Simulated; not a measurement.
# Pt2K6, a composed functional: a self-consistent calculation at fixed positions

Program: an electronic-structure code (development build), plane waves with its own PAW datasets. The cell is a known structure type with other elements put in, then strained and with its atoms displaced. It was generated, and needn't be a real material.

## Input

Lengths are in Å, energies in eV and positions fractional. Keys for the starting density, mixing and convergence are left out.

```yaml
crystal:
  lattice:
    - [5.636258, 0.01018, -0.007923]
    - [-2.809313, 4.878707, 0.024605]
    - [-0.014007, 0.042142, 9.874725]
  atoms:
    - { symbol: Pt, position: [0.3108, 0.674056, 0.267887] }
    - { symbol: Pt, position: [0.637072, 0.320526, 0.78258] }
    - { symbol: K, position: [0.004873, 0.020072, 0.262171] }
    - { symbol: K, position: [0.010545, 0.998442, 0.754598] }
    - { symbol: K, position: [0.338953, 0.679258, 0.587308] }
    - { symbol: K, position: [0.678937, 0.366416, 0.084075] }
    - { symbol: K, position: [0.326332, 0.669015, 0.927946] }
    - { symbol: K, position: [0.661786, 0.342397, 0.416036] }
kpoints:
  mp_grid: { grid: [4, 4, 2], shift: [0.5, 0.0, 0.0] }
magnetization:
  spin_polarized: false
scf:
  occupations: { method: fermi_dirac }
  lower_state_search: "off"
hamiltonian:
  pseudopotentials: { kind: paw }
  xc: { exchange: rpbe, correlation: lda }
basis:
  ecutwfc: 420
```

## Result

- Free energy: -34632.6867 eV per cell, -4329.0858 eV per atom (its zero depends on the PAW datasets)
- Energy extrapolated to zero smearing: -34632.6049 eV per cell
- Valence electrons: 90
- k-points at the start of the run: 16
- Spin: not polarised

Electrons near each atom are the smooth valence density's integral over a sphere (radii in Å: Pt 1.40, K 1.40). The spheres may overlap, only waves up to 11 Å⁻¹ are summed, and the values aren't ionic charges.

| Atom | Electrons |
|---|---|
| Pt 1 | 16.92 |
| Pt 2 | 16.93 |
| K 3 | 7.90 |
| K 4 | 7.90 |
| K 5 | 7.88 |
| K 6 | 7.90 |
| K 7 | 7.88 |
| K 8 | 7.87 |

Long-wave Fourier components of the smooth valence density, as its integral over the cell times exp(-iG·r), in electrons:

| h k l | d, Å | Re | Im |
|---|---|---|---|
| 0 0 1 | 9.874 | 1.55 | -0.64 |
| 0 0 2 | 4.937 | -28.2 | 10.2 |
| 1 0 0 | 4.889 | -15.1 | -3.10 |
| 0 1 0 | 4.884 | -14.3 | 0.31 |
| 1 -1 0 | 4.874 | -15.2 | -3.26 |
| 0 1 1 | 4.392 | 11.8 | -1.65 |
| 1 0 1 | 4.385 | -13.4 | -0.32 |
| 1 -1 -1 | 4.382 | -14.0 | -6.74 |
| 1 0 -1 | 4.379 | 11.6 | 7.33 |
| 0 1 -1 | 4.363 | -15.7 | -5.13 |
| 1 -1 1 | 4.359 | 13.0 | -0.94 |
| 0 1 2 | 3.487 | -3.78 | -0.46 |
| 1 -1 -2 | 3.480 | -7.11 | 3.69 |
| 1 0 2 | 3.477 | -6.20 | -0.20 |

This state isn't known to be the ground state.
